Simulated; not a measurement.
# GaKTe2, a composed functional: a self-consistent calculation at fixed positions

Program: an electronic-structure code (development build), plane waves with its own PAW datasets. The cell is a known structure type with other elements put in, then strained and with its atoms displaced. It was generated, and needn't be a real material.

## Input

Lengths are in Å, energies in eV and positions fractional. Keys for the starting density, mixing and convergence are left out.

```yaml
crystal:
  lattice:
    - [4.435017, 0.026244, -0.057611]
    - [-2.194781, 3.792047, 0.024854]
    - [-0.117066, -2.544847, 7.754102]
  atoms:
    - { symbol: Ga, position: [0.983014, 0.006354, 0.014463] }
    - { symbol: K, position: [0.503173, 0.983616, 0.519581] }
    - { symbol: Te, position: [0.276082, 0.5031, 0.778592] }
    - { symbol: Te, position: [0.804775, 0.507763, 0.210729] }
kpoints:
  mp_grid: { grid: [3, 3, 2], shift: [0, 0, 0] }
magnetization:
  spin_polarized: false
scf:
  occupations: { method: fermi_dirac }
hamiltonian:
  pseudopotentials: { kind: paw }
  xc: { exchange: pbesol, correlation: pbesol, exx: { coeff: 0.176 } }
basis:
  ecutwfc: 420
```

## Result

The hybrid ran on the mesh above. Its free energy and density were then corrected to a 5×5×3 mesh, by adding the change that a PBEsol run showed between the two meshes.

- Free energy: -19113.3479 eV per cell, -4778.3370 eV per atom (its zero depends on the PAW datasets)
- Valence electrons: 54
- k-points at the start of the run: 10
- Spin: not polarised

Electrons near each atom are the smooth valence density's integral over a sphere (radii in Å: Ga 1.40, K 1.40, Te 1.40). The spheres may overlap, only waves up to 11 Å⁻¹ are summed, and the values aren't ionic charges.

| Atom | Electrons |
|---|---|
| Ga 1 | 11.55 |
| K 2 | 7.88 |
| Te 3 | 14.09 |
| Te 4 | 14.08 |

Long-wave Fourier components of the smooth valence density, as the integral over the cell of the density times exp(-iG·r), in electrons:

| h k l | d, Å | Re | Im |
|---|---|---|---|
| 0 0 1 | 7.750 | 10.3 | 0.16 |
| 0 0 2 | 3.875 | -4.86 | -4.68 |
| 1 0 0 | 3.785 | 5.90 | 0.59 |
| 1 -1 0 | 3.774 | 2.29 | 2.54 |
| 0 1 -1 | 3.756 | -0.91 | -0.48 |
| 1 0 -1 | 3.682 | -4.59 | 8.56 |
| 0 1 0 | 3.614 | -6.18 | 0.96 |
| 1 -1 1 | 3.599 | -5.70 | 3.14 |
| 1 -1 -1 | 3.219 | 32.9 | -2.59 |
| 0 1 -2 | 3.186 | 32.0 | 1.31 |
| 1 0 1 | 3.176 | 33.5 | -4.85 |
| 1 0 -2 | 3.001 | -5.12 | 4.37 |
| 0 1 1 | 2.942 | 0.25 | -1.07 |
| 1 -1 2 | 2.917 | -1.96 | 2.43 |

This state isn't known to be the ground state.
